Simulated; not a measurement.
# TeK2Cl6, a composed functional: a self-consistent calculation at fixed positions

Program: an electronic-structure code (development build), plane waves with its own PAW datasets. The cell is strained, with displaced atoms. It was generated, and needn't be a real material.

## Input

Lengths are in Å, energies in eV and positions fractional. Keys for the starting density, mixing and convergence are left out.

```yaml
crystal:
  lattice:
    - [0.003802, 7.160492, 0.067144]
    - [7.140845, 0.003802, -0.018945]
    - [3.58572, 3.534669, -5.077627]
  atoms:
    - { symbol: Te, position: [0.005333, 0.001507, 0.994897] }
    - { symbol: K, position: [0.254345, 0.749529, 0.501659] }
    - { symbol: K, position: [0.74579, 0.257074, 0.495877] }
    - { symbol: Cl, position: [0.247745, 0.246289, 0.499328] }
    - { symbol: Cl, position: [0.750982, 0.751452, 0.497981] }
    - { symbol: Cl, position: [0.248937, 0.251575, 0.001342] }
    - { symbol: Cl, position: [0.249722, 0.750975, 0.001268] }
    - { symbol: Cl, position: [0.740527, 0.743907, 0.003897] }
    - { symbol: Cl, position: [0.748084, 0.243132, 0.997244] }
kpoints:
  mp_grid: { grid: [3, 3, 4], shift: [0.0, 0.5, 0.0] }
magnetization:
  spin_polarized: false
scf:
  occupations: { method: fermi_dirac }
  lower_state_search: "off"
hamiltonian:
  pseudopotentials: { kind: paw }
  xc: { exchange: { pbe: 0.88, rpw86: 0.12 }, correlation: lyp }
basis:
  ecutwfc: 420
```

## Result

- Free energy: -16571.6049 eV per cell, -1841.2894 eV per atom (its zero depends on the PAW datasets)
- Energy extrapolated to zero smearing: -16571.6049 eV per cell
- Valence electrons: 76
- k-points at the start of the run: 19
- Spin: not polarised

Electrons near each atom are the smooth valence density's integral over a sphere (radii in Å: Te 1.40, K 1.40, Cl 1.28). The spheres may overlap, only waves up to 11 Å⁻¹ are summed, and the values aren't ionic charges.

| Atom | Electrons |
|---|---|
| Te 1 | 13.87 |
| K 2 | 7.77 |
| K 3 | 7.77 |
| Cl 4 | 6.19 |
| Cl 5 | 6.18 |
| Cl 6 | 6.19 |
| Cl 7 | 6.20 |
| Cl 8 | 6.18 |
| Cl 9 | 6.20 |

Long-wave Fourier components of the smooth valence density, as its integral over the cell times exp(-iG·r), in electrons:

| h k l | d, Å | Re | Im |
|---|---|---|---|
| 1 0 0 | 5.913 | 12.6 | -0.40 |
| 0 1 1 | 5.865 | 13.5 | 0.30 |
| 0 1 0 | 5.836 | 13.1 | -0.08 |
| 1 0 1 | 5.810 | 13.4 | 0.00 |
| 0 0 1 | 5.101 | 9.80 | 0.07 |
| 1 1 1 | 5.059 | 9.75 | 0.26 |
| 1 -1 0 | 5.053 | 9.79 | -0.28 |
| 1 -1 -1 | 3.621 | 13.3 | 0.10 |
| 1 1 0 | 3.609 | 13.3 | -1.00 |
| 2 0 1 | 3.580 | 13.2 | -0.75 |
| 1 1 2 | 3.575 | 13.2 | 0.09 |
| 0 2 1 | 3.570 | 13.2 | -0.52 |
| 1 -1 1 | 3.560 | 13.2 | 0.44 |
| 1 0 -1 | 3.094 | 9.22 | -0.62 |

This state isn't known to be the ground state.
